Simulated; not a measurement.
# Ge2Al2Nd, r2SCAN +U: a self-consistent calculation at fixed positions

Program: an electronic-structure code (development build), plane waves with its own PAW datasets. The cell matches entry 1537017 of the Crystallography Open Database, at 0.999 times its volume per atom.

## Input

Lengths are in Å, energies in eV and positions fractional. Keys for the starting density, mixing and convergence are left out.

```yaml
crystal:
  lattice:
    - [2.13375, 3.695762, 0.0]
    - [-2.13375, 3.695762, 0.0]
    - [0.0, 0.0, 6.829601]
  atoms:
    - { symbol: Ge, position: [0.3333, 0.3334, 0.26545] }
    - { symbol: Ge, position: [0.6667, 0.6666, 0.73455] }
    - { symbol: Al, position: [0.3333, 0.3334, 0.6423] }
    - { symbol: Al, position: [0.6667, 0.6666, 0.3577] }
    - { symbol: Nd, position: [0.0, 0.0, 0.0] }
kpoints:
  mp_grid: { grid: [5, 5, 3], shift: [0.0, 0.0, 0.0] }
magnetization:
  spin_polarized: false
scf:
  occupations: { method: fermi_dirac }
hamiltonian:
  pseudopotentials: { kind: paw }
  xc: r2scan
  hubbard:
    projectors: all-electron-ortho-atomic
    sites: [{ species: Nd, l: f, u_eff: 3.94 }]
basis:
  ecutwfc: 500
```

## Result

- Free energy: -17030.3220 eV per cell, -3406.0644 eV per atom (its zero depends on the PAW datasets)
- Energy extrapolated to zero smearing: -17030.2649 eV per cell
- Valence electrons: 48
- k-points at the start of the run: 24
- Spin: not polarised

Electrons near each atom are the smooth valence density's integral over a sphere (radii in Å: Ge 1.40, Al 1.40, Nd 1.40). The spheres may overlap, only waves up to 11 Å⁻¹ are summed, and the values aren't ionic charges.

| Atom | Electrons |
|---|---|
| Ge 1 | 13.26 |
| Ge 2 | 13.26 |
| Al 3 | 2.17 |
| Al 4 | 2.17 |
| Nd 5 | 11.59 |

Eigenvalues of the Hubbard occupation matrices (for one spin):

- Nd 5 4f: 0.00 0.00 0.01 0.01 0.01 0.75 0.98

Long-wave Fourier components of the smooth valence density, as its integral over the cell times exp(-iG·r), in electrons:

| h k l | d, Å | Re | Im |
|---|---|---|---|
| 0 0 1 | 6.830 | 6.54 | 0.00 |
| 0 1 0 | 3.696 | -3.64 | 0.00 |
| 1 0 0 | 3.696 | -3.61 | 0.00 |
| 1 1 0 | 3.696 | -3.61 | 0.00 |
| 0 0 2 | 3.415 | -13.2 | 0.00 |
| 0 1 1 | 3.250 | -8.10 | 0.00 |
| 0 1 -1 | 3.250 | 25.3 | 0.00 |
| 1 0 1 | 3.250 | -8.09 | 0.00 |
| 1 0 -1 | 3.250 | 25.3 | 0.00 |
| 1 1 1 | 3.250 | 25.3 | 0.00 |
| 1 1 -1 | 3.250 | -8.09 | 0.00 |
| 0 1 2 | 2.508 | 16.4 | 0.00 |
| 0 1 -2 | 2.508 | 11.0 | 0.00 |
| 1 0 2 | 2.508 | 16.3 | 0.00 |

This state isn't known to be the ground state.
